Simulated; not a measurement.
# Zn2La2Ge2, a composed functional: a self-consistent calculation at fixed positions

Program: an electronic-structure code (development build), plane waves with its own PAW datasets. The cell is a known structure type with other elements put in, at an estimated volume. It was generated, and needn't be a real material.

## Input

Lengths are in Å, energies in eV and positions fractional. Keys for the starting density, mixing and convergence are left out.

```yaml
crystal:
  lattice:
    - [4.314074, 0.0, 0.0]
    - [0.0, 4.314074, 0.0]
    - [0.0, 0.0, 7.229211]
  atoms:
    - { symbol: Zn, position: [0.0, 0.0, 0.0] }
    - { symbol: Zn, position: [0.5, 0.5, 0.0] }
    - { symbol: La, position: [0.0, 0.5, 0.33] }
    - { symbol: La, position: [0.5, 0.0, 0.67] }
    - { symbol: Ge, position: [0.0, 0.5, 0.83] }
    - { symbol: Ge, position: [0.5, 0.0, 0.17] }
kpoints:
  mp_grid: { grid: [4, 4, 3], shift: [0.5, 0.5, 0.5] }
magnetization:
  spin_polarized: false
scf:
  occupations: { method: fermi_dirac, width: 0.0157 }
  lower_state_search: "off"
hamiltonian:
  pseudopotentials: { kind: paw }
  xc: { exchange: { rpbe: 0.52, rpw86: 0.48 }, correlation: lda }
basis:
  ecutwfc: 420
```

## Result

- Free energy: -28131.6225 eV per cell, -4688.6037 eV per atom (its zero depends on the PAW datasets)
- Energy extrapolated to zero smearing: -28131.6206 eV per cell
- Valence electrons: 74
- k-points at the start of the run: 6
- Spin: not polarised

Electrons near each atom are the smooth valence density's integral over a sphere (radii in Å: Zn 1.40, La 1.40, Ge 1.40). The spheres may overlap, only waves up to 11 Å⁻¹ are summed, and the values aren't ionic charges.

| Atom | Electrons |
|---|---|
| Zn 1 | 11.64 |
| Zn 2 | 11.64 |
| La 3 | 8.28 |
| La 4 | 8.28 |
| Ge 5 | 13.24 |
| Ge 6 | 13.24 |

Long-wave Fourier components of the smooth valence density, as its integral over the cell times exp(-iG·r), in electrons:

| h k l | d, Å | Re | Im |
|---|---|---|---|
| 0 0 1 | 7.229 | 26.2 | 0.00 |
| 0 1 1 | 3.705 | 0.00 | -9.56 |
| 0 1 -1 | 3.705 | 0.00 | 9.56 |
| 1 0 1 | 3.705 | 0.00 | 9.56 |
| 1 0 -1 | 3.705 | 0.00 | -9.56 |
| 0 0 2 | 3.615 | 1.13 | 0.00 |
| 1 1 0 | 3.050 | -10.7 | 0.00 |
| 1 -1 0 | 3.050 | -10.7 | 0.00 |
| 1 1 1 | 2.811 | 10.7 | 0.00 |
| 1 1 -1 | 2.811 | 10.7 | 0.00 |
| 1 -1 1 | 2.811 | 10.7 | 0.00 |
| 1 -1 -1 | 2.811 | 10.7 | 0.00 |
| 0 1 2 | 2.771 | 0.00 | -21.5 |
| 0 1 -2 | 2.771 | 0.00 | 21.5 |

This state isn't known to be the ground state.
